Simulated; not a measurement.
# Ga2N2, PBE0: a self-consistent calculation at fixed positions

Program: an electronic-structure code (development build), plane waves with its own PAW datasets. The cell is strained, with displaced atoms. It was generated, and needn't be a real material.

## Input

Lengths are in Å, energies in eV and positions fractional. Keys for the starting density, mixing and convergence are left out.

```yaml
crystal:
  lattice:
    - [-2.02572, -0.00316, 2.014181]
    - [2.040935, -0.005718, 2.029397]
    - [-0.002558, 4.034618, -0.008878]
  atoms:
    - { symbol: Ga, position: [0.903851, 0.029373, 0.505717] }
    - { symbol: Ga, position: [0.506577, 0.440181, 0.033622] }
    - { symbol: "N", position: [0.073946, 0.076139, 0.012436] }
    - { symbol: "N", position: [0.448576, 0.547622, 0.499775] }
kpoints:
  mp_grid: { grid: [4, 4, 3], shift: [0, 0, 0] }
magnetization:
  spin_polarized: false
scf:
  occupations: { method: fermi_dirac }
hamiltonian:
  pseudopotentials: { kind: paw }
  xc: pbe0
basis:
  ecutwfc: 420
```

## Result

The hybrid ran on the mesh above. Its free energy and density were then corrected to a 6×6×5 mesh, by adding the change that a PBE run showed between the two meshes.

- Free energy: -8332.6670 eV per cell, -2083.1668 eV per atom (its zero depends on the PAW datasets)
- Valence electrons: 36
- k-points at the start of the run: 26
- Spin: not polarised

Electrons near each atom are the smooth valence density's integral over a sphere (radii in Å: Ga 1.40, N 1.02). The spheres may overlap, only waves up to 11 Å⁻¹ are summed, and the values aren't ionic charges.

| Atom | Electrons |
|---|---|
| Ga 1 | 13.12 |
| Ga 2 | 13.86 |
| N 3 | 5.38 |
| N 4 | 5.23 |

Long-wave Fourier components of the smooth valence density, as its integral over the cell times exp(-iG·r), in electrons:

| h k l | d, Å | Re | Im |
|---|---|---|---|
| 0 0 1 | 4.035 | -0.22 | -2.13 |
| 0 1 0 | 2.878 | 0.24 | -5.47 |
| 1 0 0 | 2.857 | -1.70 | 2.76 |
| 0 1 -1 | 2.348 | -9.07 | -5.13 |
| 0 1 1 | 2.339 | -10.4 | -1.87 |
| 1 0 -1 | 2.334 | -8.77 | -6.21 |
| 1 0 1 | 2.329 | -9.14 | -2.83 |
| 1 -1 0 | 2.033 | 15.5 | 3.46 |
| 1 1 0 | 2.022 | 16.6 | 3.49 |
| 0 0 2 | 2.017 | 17.8 | -3.73 |
| 1 -1 1 | 1.817 | 0.86 | -9.43 |
| 1 -1 -1 | 1.815 | 2.27 | -6.95 |
| 1 1 -1 | 1.811 | -0.90 | -0.85 |
| 1 1 1 | 1.804 | -0.43 | -3.19 |

This state isn't known to be the ground state.
